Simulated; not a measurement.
# Hf2Si4, r2SCAN: a self-consistent calculation at fixed positions

Program: an electronic-structure code (development build), plane waves with its own PAW datasets. The cell is a known structure type with other elements put in, at an estimated volume, with no exact symmetry. It was generated, and needn't be a real material.

## Input

Lengths are in Å, energies in eV and positions fractional. Keys for the starting density, mixing and convergence are left out.

```yaml
crystal:
  lattice:
    - [3.83381483, 0.02803349, -0.0037795]
    - [1.86178784, -7.28845684, 0.10542014]
    - [0.00374407, 0.0540669, -3.69526687]
  atoms:
    - { symbol: Hf, position: [0.110733, 0.799901, 0.744564] }
    - { symbol: Hf, position: [0.892818, 0.189599, 0.304557] }
    - { symbol: Si, position: [0.815234, 0.469905, 0.783613] }
    - { symbol: Si, position: [0.290686, 0.477407, 0.235142] }
    - { symbol: Si, position: [0.380565, 0.147022, 0.721851] }
    - { symbol: Si, position: [0.576043, 0.84596, 0.269096] }
kpoints:
  mp_grid: { grid: [5, 3, 5], shift: [0.5, 0.0, 0.5] }
magnetization:
  spin_polarized: false
scf:
  occupations: { method: fermi_dirac }
  lower_state_search: "off"
hamiltonian:
  pseudopotentials: { kind: paw }
  xc: r2scan
basis:
  ecutwfc: 500
```

## Result

- Free energy: -34023.8895 eV per cell, -5670.6483 eV per atom (its zero depends on the PAW datasets)
- Energy extrapolated to zero smearing: -34023.8546 eV per cell
- Valence electrons: 68
- k-points at the start of the run: 38
- Spin: not polarised

Electrons near each atom are the smooth valence density's integral over a sphere (radii in Å: Hf 1.40, Si 1.40). The spheres may overlap, only waves up to 11 Å⁻¹ are summed, and the values aren't ionic charges.

| Atom | Electrons |
|---|---|
| Hf 1 | 24.02 |
| Hf 2 | 24.24 |
| Si 3 | 3.39 |
| Si 4 | 3.34 |
| Si 5 | 3.57 |
| Si 6 | 3.45 |

Long-wave Fourier components of the smooth valence density, as the integral over the cell of the density times exp(-iG·r), in electrons:

| h k l | d, Å | Re | Im |
|---|---|---|---|
| 0 1 0 | 7.300 | 13.7 | -0.46 |
| 1 0 0 | 3.721 | 27.9 | -0.78 |
| 1 1 0 | 3.694 | 30.2 | 0.18 |
| 0 0 1 | 3.694 | -7.37 | 1.04 |
| 0 2 0 | 3.650 | -27.9 | -0.93 |
| 0 1 -1 | 3.336 | 28.3 | 5.90 |
| 0 1 1 | 3.258 | -34.4 | 4.50 |
| 1 -1 0 | 3.033 | -11.9 | 0.62 |
| 1 2 0 | 2.990 | -7.24 | -0.55 |
| 0 2 -1 | 2.635 | 22.9 | 5.42 |
| 1 0 1 | 2.634 | 14.5 | -1.84 |
| 1 1 -1 | 2.620 | 9.92 | 2.20 |
| 1 0 -1 | 2.610 | -23.1 | -3.81 |
| 1 1 1 | 2.605 | -19.7 | 2.42 |

This state isn't known to be the ground state.
